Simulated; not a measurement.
# Fe2O4, PBE: a self-consistent calculation at fixed positions

Program: an electronic-structure code (development build), plane waves with its own PAW datasets. The cell is a known structure type with other elements put in, at an estimated volume. It was generated, and needn't be a real material.

## Input

Lengths are in Å, energies in eV and positions fractional. Keys for the starting density, mixing and convergence are left out.

```yaml
crystal:
  lattice:
    - [4.49896914, 0.0, 0.0]
    - [0.0, 4.49896914, 0.0]
    - [0.0, 0.0, 2.95740491]
  atoms:
    - { symbol: Fe, position: [0.0, 0.0, 0.0], spin: 4.0 }
    - { symbol: Fe, position: [0.5, 0.5, 0.5], spin: -4.0 }
    - { symbol: O, position: [0.304, 0.304, 0.0] }
    - { symbol: O, position: [0.696, 0.696, 0.0] }
    - { symbol: O, position: [0.804, 0.196, 0.5] }
    - { symbol: O, position: [0.196, 0.804, 0.5] }
kpoints:
  mp_grid: { grid: [4, 4, 6], shift: [0.0, 0.0, 0.5] }
magnetization:
  spin_polarized: true
scf:
  occupations: { method: fermi_dirac }
hamiltonian:
  pseudopotentials: { kind: paw }
  xc: pbe
basis:
  ecutwfc: 420
```

## Result

- Free energy: -11227.8287 eV per cell, -1871.3048 eV per atom (its zero depends on the PAW datasets)
- Energy extrapolated to zero smearing: -11227.7590 eV per cell
- Valence electrons: 56
- k-points at the start of the run: 21
- Spin: collinear
- Total spin moment of the cell: about 0.0 μB

Electrons near each atom are the smooth valence density's integral over a sphere (radii in Å: Fe 1.40, O 0.95). The spheres may overlap, only waves up to 11 Å⁻¹ are summed, and the values aren't ionic charges. The spin moments are the program's own, from other spheres that don't overlap.

| Atom | Electrons | Spin moment, μB |
|---|---|---|
| Fe 1 | 16.53 | 1.75 |
| Fe 2 | 16.53 | -1.75 |
| O 3 | 5.61 | -0.04 |
| O 4 | 5.61 | -0.04 |
| O 5 | 5.61 | 0.04 |
| O 6 | 5.61 | 0.04 |

Long-wave Fourier components of the smooth valence density, as its integral over the cell times exp(-iG·r), in electrons:

| h k l | d, Å | Re | Im |
|---|---|---|---|
| 1 1 0 | 3.181 | 25.0 | 0.00 |
| 1 -1 0 | 3.181 | 25.0 | 0.00 |
| 0 1 1 | 2.471 | 14.8 | 0.00 |
| 0 1 -1 | 2.471 | 14.8 | 0.00 |
| 1 0 1 | 2.471 | 14.8 | 0.00 |
| 1 0 -1 | 2.471 | 14.8 | 0.00 |
| 0 2 0 | 2.249 | 7.88 | 0.00 |
| 2 0 0 | 2.249 | 7.88 | 0.00 |
| 1 1 1 | 2.166 | -11.7 | 0.00 |
| 1 1 -1 | 2.166 | -11.7 | 0.00 |
| 1 -1 1 | 2.166 | 11.7 | 0.00 |
| 1 -1 -1 | 2.166 | 11.7 | 0.00 |
| 1 2 0 | 2.012 | 7.17 | 0.00 |
| 1 -2 0 | 2.012 | -7.17 | 0.00 |

This state isn't known to be the ground state.
